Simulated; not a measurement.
# Rh3SiDy, PBE: a self-consistent calculation at fixed positions

Program: an electronic-structure code (development build), plane waves with its own PAW datasets. The cell is a known structure type with other elements put in, then strained and with its atoms displaced. It was generated, and needn't be a real material.

## Input

Lengths are in Å, energies in eV and positions fractional. Keys for the starting density, mixing and convergence are left out.

```yaml
crystal:
  lattice:
    - [4.259225, 0.041451, -0.010414]
    - [0.041451, 4.348208, -0.019454]
    - [-0.010414, -0.019454, 4.298945]
  atoms:
    - { symbol: Rh, position: [0.984367, 0.465541, 0.493603] }
    - { symbol: Rh, position: [0.483301, 0.005562, 0.490308] }
    - { symbol: Rh, position: [0.525854, 0.481729, 0.024169] }
    - { symbol: Si, position: [0.494622, 0.494809, 0.49465] }
    - { symbol: Dy, position: [0.986326, 0.981454, 0.014847] }
kpoints:
  mp_grid: { grid: [4, 4, 4], shift: [0.5, 0.0, 0.5] }
magnetization:
  spin_polarized: false
scf:
  occupations: { method: fermi_dirac }
  lower_state_search: "off"
hamiltonian:
  pseudopotentials: { kind: paw }
  xc: pbe
basis:
  ecutwfc: 420
```

## Result

- Free energy: -30447.8970 eV per cell, -6089.5794 eV per atom (its zero depends on the PAW datasets)
- Energy extrapolated to zero smearing: -30447.4534 eV per cell
- Valence electrons: 75
- k-points at the start of the run: 32
- Spin: not polarised

Electrons near each atom are the smooth valence density's integral over a sphere (radii in Å: Rh 1.40, Si 1.40, Dy 1.40). The spheres may overlap, only waves up to 11 Å⁻¹ are summed, and the values aren't ionic charges.

| Atom | Electrons |
|---|---|
| Rh 1 | 16.67 |
| Rh 2 | 16.60 |
| Rh 3 | 16.66 |
| Si 4 | 5.84 |
| Dy 5 | 17.92 |

Long-wave Fourier components of the smooth valence density, as its integral over the cell times exp(-iG·r), in electrons:

| h k l | d, Å | Re | Im |
|---|---|---|---|
| 0 1 0 | 4.348 | 0.16 | -3.20 |
| 0 0 1 | 4.299 | -0.29 | -4.96 |
| 1 0 0 | 4.259 | 0.05 | 3.35 |
| 1 1 0 | 3.072 | 3.35 | -2.02 |
| 0 1 -1 | 3.071 | 3.05 | 2.73 |
| 0 1 1 | 3.043 | 2.68 | 3.30 |
| 1 0 -1 | 3.033 | 2.82 | 2.19 |
| 1 0 1 | 3.018 | 3.49 | 3.64 |
| 1 -1 0 | 3.013 | 2.76 | -3.59 |
| 1 1 -1 | 2.511 | 36.5 | 6.67 |
| 1 1 1 | 2.488 | 36.2 | 3.57 |
| 1 -1 1 | 2.471 | 35.7 | -3.96 |
| 1 -1 -1 | 2.464 | 36.5 | -1.02 |
| 0 2 0 | 2.174 | 31.2 | 6.55 |

This state isn't known to be the ground state.
